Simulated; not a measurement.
# Ca3NPKMgF3, r2SCAN: a self-consistent calculation at fixed positions

Program: an electronic-structure code (development build), plane waves with its own PAW datasets. The cell is a stack of two films. It was generated, and needn't be a real material.

## Input

Lengths are in Å, energies in eV and positions fractional. Keys for the starting density, mixing and convergence are left out.

```yaml
crystal:
  lattice:
    - [4.538492, -0.007132, 0.177196]
    - [0.007132, -4.36641, 0.017239]
    - [0.391829, -0.03812, 9.777405]
  atoms:
    - { symbol: Ca, position: [0.293231, 0.935184, 0.136175] }
    - { symbol: Ca, position: [0.774563, 0.388871, 0.147863] }
    - { symbol: Ca, position: [0.289831, 0.440221, 0.44318] }
    - { symbol: "N", position: [0.333816, 0.443919, 0.113232] }
    - { symbol: P, position: [0.779127, 0.95527, 0.42245] }
    - { symbol: K, position: [0.401341, 0.340214, 0.883418] }
    - { symbol: Mg, position: [0.912567, 0.862632, 0.707414] }
    - { symbol: F, position: [0.899107, 0.330808, 0.695523] }
    - { symbol: F, position: [0.461279, 0.792102, 0.694604] }
    - { symbol: F, position: [0.956236, 0.811906, 0.893176] }
kpoints:
  mp_grid: { grid: [4, 4, 2], shift: [0.0, 0.0, 0.0] }
magnetization:
  spin_polarized: false
scf:
  occupations: { method: fermi_dirac, width: 0.0653 }
  lower_state_search: "off"
hamiltonian:
  pseudopotentials: { kind: paw }
  xc: r2scan
basis:
  ecutwfc: 500
```

## Result

- Free energy: -12516.9120 eV per cell, -1251.6912 eV per atom (its zero depends on the PAW datasets)
- Energy extrapolated to zero smearing: -12516.9111 eV per cell
- Valence electrons: 80
- k-points at the start of the run: 20
- Spin: not polarised

Electrons near each atom are the smooth valence density's integral over a sphere (radii in Å: Ca 1.40, N 1.02, P 1.39, K 1.40, Mg 1.40, F 0.96). The spheres may overlap, only waves up to 11 Å⁻¹ are summed, and the values aren't ionic charges.

| Atom | Electrons |
|---|---|
| Ca 1 | 8.74 |
| Ca 2 | 8.74 |
| Ca 3 | 8.28 |
| N 4 | 4.94 |
| P 5 | 4.28 |
| K 6 | 7.98 |
| Mg 7 | 9.30 |
| F 8 | 6.72 |
| F 9 | 6.71 |
| F 10 | 6.74 |

Long-wave Fourier components of the smooth valence density, as its integral over the cell times exp(-iG·r), in electrons:

| h k l | d, Å | Re | Im |
|---|---|---|---|
| 0 0 1 | 9.755 | 6.93 | 8.87 |
| 0 0 2 | 4.877 | -10.0 | -10.7 |
| 1 0 0 | 4.528 | 2.23 | -3.14 |
| 0 1 0 | 4.366 | -4.07 | 1.99 |
| 1 0 1 | 4.237 | -9.48 | 5.09 |
| 0 1 1 | 3.997 | -9.75 | 4.24 |
| 1 0 -1 | 3.988 | 6.00 | -11.0 |
| 0 1 -1 | 3.974 | 8.87 | -7.45 |
| 1 0 2 | 3.457 | -1.79 | -9.03 |
| 0 1 2 | 3.266 | -5.25 | -6.71 |
| 0 0 3 | 3.252 | -6.48 | -17.5 |
| 0 1 -2 | 3.241 | -6.70 | -3.48 |
| 1 0 -2 | 3.195 | -8.47 | -10.0 |
| 1 1 0 | 3.147 | 5.67 | 7.25 |

This state isn't known to be the ground state.
